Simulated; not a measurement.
# Pb2Ti2O6, r2SCAN +U: a self-consistent calculation at fixed positions

Program: an electronic-structure code (development build), plane waves with its own PAW datasets. The cell matches entry 2107529 of the Crystallography Open Database, at 1.031 times its volume per atom.

## Input

Lengths are in Å, energies in eV and positions fractional. Keys for the starting density, mixing and convergence are left out.

```yaml
crystal:
  lattice:
    - [4.00399292, 4.00399292, 0.0]
    - [0.0, 4.00399292, 4.00399292]
    - [4.00399292, 0.0, 4.00399292]
  atoms:
    - { symbol: Pb, position: [0.0, 0.0, 0.0] }
    - { symbol: Pb, position: [0.5, 0.5, 0.5] }
    - { symbol: Ti, position: [0.25, 0.25, 0.25], spin: 1.0 }
    - { symbol: Ti, position: [0.75, 0.75, 0.75], spin: -1.0 }
    - { symbol: O, position: [0.0, 0.5, 0.0] }
    - { symbol: O, position: [0.5, 0.0, 0.5] }
    - { symbol: O, position: [0.0, 0.0, 0.5] }
    - { symbol: O, position: [0.5, 0.5, 0.0] }
    - { symbol: O, position: [0.0, 0.5, 0.5] }
    - { symbol: O, position: [0.5, 0.0, 0.0] }
kpoints:
  mp_grid: { grid: [4, 4, 4], shift: [0.0, 0.0, 0.0] }
magnetization:
  spin_polarized: true
scf:
  occupations: { method: fermi_dirac, width: 0.1137 }
hamiltonian:
  pseudopotentials: { kind: paw }
  xc: r2scan
  hubbard:
    projectors: all-electron-ortho-atomic
    sites: [{ species: Ti, l: d, u_eff: 6.24 }]
total_charge: 1
basis:
  ecutwfc: 500
```

## Result

- Free energy: -32271.0474 eV per cell, -3227.1047 eV per atom (its zero depends on the PAW datasets)
- Energy extrapolated to zero smearing: -32270.9509 eV per cell
- Valence electrons: 87
- k-points at the start of the run: 8
- Spin: collinear
- Total spin moment of the cell: about 0.7 μB

Electrons near each atom are the smooth valence density's integral over a sphere (radii in Å: Pb 1.40, Ti 1.40, O 0.95). The spheres may overlap, only waves up to 11 Å⁻¹ are summed, and the values aren't ionic charges. The spin moments are the program's own, from other spheres that don't overlap.

| Atom | Electrons | Spin moment, μB |
|---|---|---|
| Pb 1 | 11.68 | 0.01 |
| Pb 2 | 11.68 | 0.01 |
| Ti 3 | 11.33 | -0.03 |
| Ti 4 | 11.33 | -0.03 |
| O 5 | 5.68 | 0.12 |
| O 6 | 5.68 | 0.12 |
| O 7 | 5.68 | 0.12 |
| O 8 | 5.68 | 0.12 |
| O 9 | 5.68 | 0.12 |
| O 10 | 5.68 | 0.12 |

Long-wave Fourier components of the smooth valence density, as its integral over the cell times exp(-iG·r), in electrons:

| h k l | d, Å | Re | Im |
|---|---|---|---|
| 0 1 1 | 4.004 | -8.40 | 0.00 |
| 1 0 1 | 4.004 | -8.40 | 0.00 |
| 1 1 0 | 4.004 | -8.40 | 0.00 |
| 1 2 1 | 2.831 | 18.6 | 0.00 |
| 2 1 1 | 2.831 | 18.6 | 0.00 |
| 0 1 -1 | 2.831 | 18.6 | 0.00 |
| 1 0 -1 | 2.831 | 18.6 | 0.00 |
| 1 1 2 | 2.831 | 18.6 | 0.00 |
| 1 -1 0 | 2.831 | 18.6 | 0.00 |
| 0 0 2 | 2.312 | 21.6 | 0.00 |
| 0 2 0 | 2.312 | 21.6 | 0.00 |
| 2 0 0 | 2.312 | 21.6 | 0.00 |
| 2 2 2 | 2.312 | 21.6 | 0.00 |
| 0 2 2 | 2.002 | 36.3 | 0.00 |

This state isn't known to be the ground state.
